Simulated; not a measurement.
# O4Cl2Cd2Tl2, a composed functional: a self-consistent calculation at fixed positions

Program: an electronic-structure code (development build), plane waves with its own PAW datasets. The cell is a known structure type with other elements put in, at an estimated volume. It was generated, and needn't be a real material.

## Input

Lengths are in Å, energies in eV and positions fractional. Keys for the starting density, mixing and convergence are left out.

```yaml
crystal:
  lattice:
    - [7.512065, 0.0, 0.0]
    - [0.0, 4.098381, 0.0]
    - [-1.198972, 0.0, 5.877881]
  atoms:
    - { symbol: O, position: [0.864, 0.25, 0.513] }
    - { symbol: O, position: [0.136, 0.75, 0.487] }
    - { symbol: O, position: [0.4, 0.25, 0.555] }
    - { symbol: O, position: [0.6, 0.75, 0.445] }
    - { symbol: Cl, position: [0.8182, 0.75, 0.036] }
    - { symbol: Cl, position: [0.1818, 0.25, 0.964] }
    - { symbol: Cd, position: [0.9092, 0.75, 0.6637] }
    - { symbol: Cd, position: [0.0908, 0.25, 0.3363] }
    - { symbol: Tl, position: [0.5954, 0.25, 0.3101] }
    - { symbol: Tl, position: [0.4046, 0.75, 0.6899] }
kpoints:
  mp_grid: { grid: [2, 3, 2], shift: [0, 0, 0] }
magnetization:
  spin_polarized: false
scf:
  occupations: { method: fermi_dirac }
hamiltonian:
  pseudopotentials: { kind: paw }
  xc:
    exchange: pbe
    correlation: pbe
    exx: { coeff: 0.177, omega: 0.282 }
basis:
  ecutwfc: 420
```

## Result

The hybrid ran on the mesh above. Its free energy and density were then corrected to a 3×5×3 mesh, by adding the change that a PBE run showed between the two meshes.

- Free energy: -43832.0086 eV per cell, -4383.2009 eV per atom (its zero depends on the PAW datasets)
- Valence electrons: 104
- k-points at the start of the run: 8
- Spin: not polarised

Electrons near each atom are the smooth valence density's integral over a sphere (radii in Å: O 0.95, Cl 1.28, Cd 1.40, Tl 1.40). The spheres may overlap, only waves up to 11 Å⁻¹ are summed, and the values aren't ionic charges.

| Atom | Electrons |
|---|---|
| O 1 | 5.65 |
| O 2 | 5.65 |
| O 3 | 5.60 |
| O 4 | 5.60 |
| Cl 5 | 6.20 |
| Cl 6 | 6.20 |
| Cd 7 | 18.75 |
| Cd 8 | 18.75 |
| Tl 9 | 11.25 |
| Tl 10 | 11.25 |

Long-wave Fourier components of the smooth valence density, as its integral over the cell times exp(-iG·r), in electrons:

| h k l | d, Å | Re | Im |
|---|---|---|---|
| 1 0 0 | 7.361 | 15.8 | 0.00 |
| 0 0 1 | 5.878 | -36.6 | 0.00 |
| 1 0 -1 | 5.119 | -1.51 | 0.00 |
| 1 0 1 | 4.202 | -5.12 | 0.00 |
| 2 0 0 | 3.680 | 14.3 | 0.00 |
| 1 1 0 | 3.581 | -13.2 | 0.00 |
| 1 -1 0 | 3.581 | 13.2 | 0.00 |
| 2 0 -1 | 3.444 | 23.5 | 0.00 |
| 0 1 1 | 3.362 | -33.0 | 0.00 |
| 0 1 -1 | 3.362 | 33.0 | 0.00 |
| 1 1 -1 | 3.199 | 6.41 | 0.00 |
| 1 -1 -1 | 3.199 | -6.41 | 0.00 |
| 1 0 -2 | 2.939 | -7.37 | 0.00 |
| 0 0 2 | 2.939 | -0.58 | 0.00 |

This state isn't known to be the ground state.
